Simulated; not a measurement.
# Zn3Cu2La, a composed functional: a self-consistent calculation at fixed positions

Program: an electronic-structure code (development build), plane waves with its own PAW datasets. The cell is a known structure type with other elements put in, then strained and with its atoms displaced. It was generated, and needn't be a real material.

## Input

Lengths are in Å, energies in eV and positions fractional. Keys for the starting density, mixing and convergence are left out.

```yaml
crystal:
  lattice:
    - [2.693024, 4.614176, -0.088306]
    - [-2.556336, 4.53526, 0.07085]
    - [-0.127049, -0.008045, 4.179903]
  atoms:
    - { symbol: Zn, position: [0.522628, 0.483834, 0.491803] }
    - { symbol: Zn, position: [0.509574, 0.99762, 0.515657] }
    - { symbol: Zn, position: [0.011958, 0.4833, 0.485839] }
    - { symbol: Cu, position: [0.331407, 0.32734, 0.01053] }
    - { symbol: Cu, position: [0.662596, 0.682219, 0.995378] }
    - { symbol: La, position: [0.016408, 0.973542, 0.997529] }
kpoints:
  mp_grid: { grid: [4, 4, 4], shift: [0.0, 0.0, 0.0] }
magnetization:
  spin_polarized: false
scf:
  occupations: { method: fermi_dirac }
  lower_state_search: "off"
hamiltonian:
  pseudopotentials: { kind: paw }
  xc: { exchange: { rpbe: 0.53, b88: 0.47 }, correlation: pbe }
basis:
  ecutwfc: 420
```

## Result

- Free energy: -29510.9327 eV per cell, -4918.4888 eV per atom (its zero depends on the PAW datasets)
- Energy extrapolated to zero smearing: -29510.8890 eV per cell
- Valence electrons: 85
- k-points at the start of the run: 36
- Spin: not polarised

Electrons near each atom are the smooth valence density's integral over a sphere (radii in Å: Zn 1.40, Cu 1.40, La 1.40). The spheres may overlap, only waves up to 11 Å⁻¹ are summed, and the values aren't ionic charges.

| Atom | Electrons |
|---|---|
| Zn 1 | 11.45 |
| Zn 2 | 11.53 |
| Zn 3 | 11.46 |
| Cu 4 | 18.66 |
| Cu 5 | 18.65 |
| La 6 | 8.24 |

Long-wave Fourier components of the smooth valence density, as its integral over the cell times exp(-iG·r), in electrons:

| h k l | d, Å | Re | Im |
|---|---|---|---|
| 1 0 0 | 4.606 | -20.2 | 0.26 |
| 1 1 0 | 4.573 | -21.8 | 0.39 |
| 0 1 0 | 4.490 | -18.0 | -0.37 |
| 0 0 1 | 4.174 | 9.71 | -0.93 |
| 1 0 -1 | 3.181 | -0.85 | -0.96 |
| 0 1 1 | 3.137 | -1.71 | 5.20 |
| 1 1 -1 | 3.087 | -4.71 | 0.81 |
| 1 1 1 | 3.079 | -2.52 | 0.47 |
| 1 0 1 | 3.013 | -3.66 | -2.59 |
| 0 1 -1 | 2.982 | 0.80 | 0.33 |
| 2 1 0 | 2.670 | 22.8 | 1.05 |
| 1 -1 0 | 2.620 | 22.1 | 0.65 |
| 1 2 0 | 2.602 | 21.9 | 0.36 |
| 2 0 0 | 2.303 | 10.8 | -4.83 |

This state isn't known to be the ground state.
